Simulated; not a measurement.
# FeO3Si, a composed functional: a self-consistent calculation at fixed positions

Program: an electronic-structure code (development build), plane waves with its own PAW datasets. The cell is a known structure type with other elements put in, at an estimated volume. It was generated, and needn't be a real material.

## Input

Lengths are in Å, energies in eV and positions fractional. Keys for the starting density, mixing and convergence are left out.

```yaml
crystal:
  lattice:
    - [3.526663, 0.0, 0.0]
    - [0.0, 3.526663, 0.0]
    - [0.0, 0.0, 3.526663]
  atoms:
    - { symbol: Fe, position: [0.5, 0.5, 0.5] }
    - { symbol: O, position: [0.5, 0.5, 0.0] }
    - { symbol: O, position: [0.0, 0.5, 0.5] }
    - { symbol: O, position: [0.5, 0.0, 0.5] }
    - { symbol: Si, position: [0.0, 0.0, 0.0] }
kpoints:
  mp_grid: { grid: [5, 5, 5], shift: [0.0, 0.0, 0.0] }
magnetization:
  spin_polarized: false
scf:
  occupations: { method: fermi_dirac }
  lower_state_search: "off"
hamiltonian:
  pseudopotentials: { kind: paw }
  xc: { exchange: rpw86, correlation: pbe }
basis:
  ecutwfc: 420
```

## Result

- Free energy: -6867.5905 eV per cell, -1373.5181 eV per atom (its zero depends on the PAW datasets)
- Energy extrapolated to zero smearing: -6867.5081 eV per cell
- Valence electrons: 38
- k-points at the start of the run: 10
- Spin: not polarised

Electrons near each atom are the smooth valence density's integral over a sphere (radii in Å: Fe 1.40, O 0.95, Si 1.40). The spheres may overlap, only waves up to 11 Å⁻¹ are summed, and the values aren't ionic charges.

| Atom | Electrons |
|---|---|
| Fe 1 | 18.92 |
| O 2 | 5.81 |
| O 3 | 5.81 |
| O 4 | 5.81 |
| Si 5 | 2.75 |

Long-wave Fourier components of the smooth valence density, as the integral over the cell of the density times exp(-iG·r), in electrons:

| h k l | d, Å | Re | Im |
|---|---|---|---|
| 0 0 1 | 3.527 | -15.7 | 0.00 |
| 0 1 0 | 3.527 | -15.7 | 0.00 |
| 1 0 0 | 3.527 | -15.7 | 0.00 |
| 0 1 1 | 2.494 | 6.62 | 0.00 |
| 0 1 -1 | 2.494 | 6.62 | 0.00 |
| 1 0 1 | 2.494 | 6.62 | 0.00 |
| 1 0 -1 | 2.494 | 6.62 | 0.00 |
| 1 1 0 | 2.494 | 6.62 | 0.00 |
| 1 -1 0 | 2.494 | 6.62 | 0.00 |
| 1 1 1 | 2.036 | 0.93 | 0.00 |
| 1 1 -1 | 2.036 | 0.93 | 0.00 |
| 1 -1 1 | 2.036 | 0.93 | 0.00 |
| 1 -1 -1 | 2.036 | 0.93 | 0.00 |
| 0 0 2 | 1.763 | 14.8 | 0.00 |

This state isn't known to be the ground state. Spin polarisation was switched off, and a magnetic state may lie much lower.
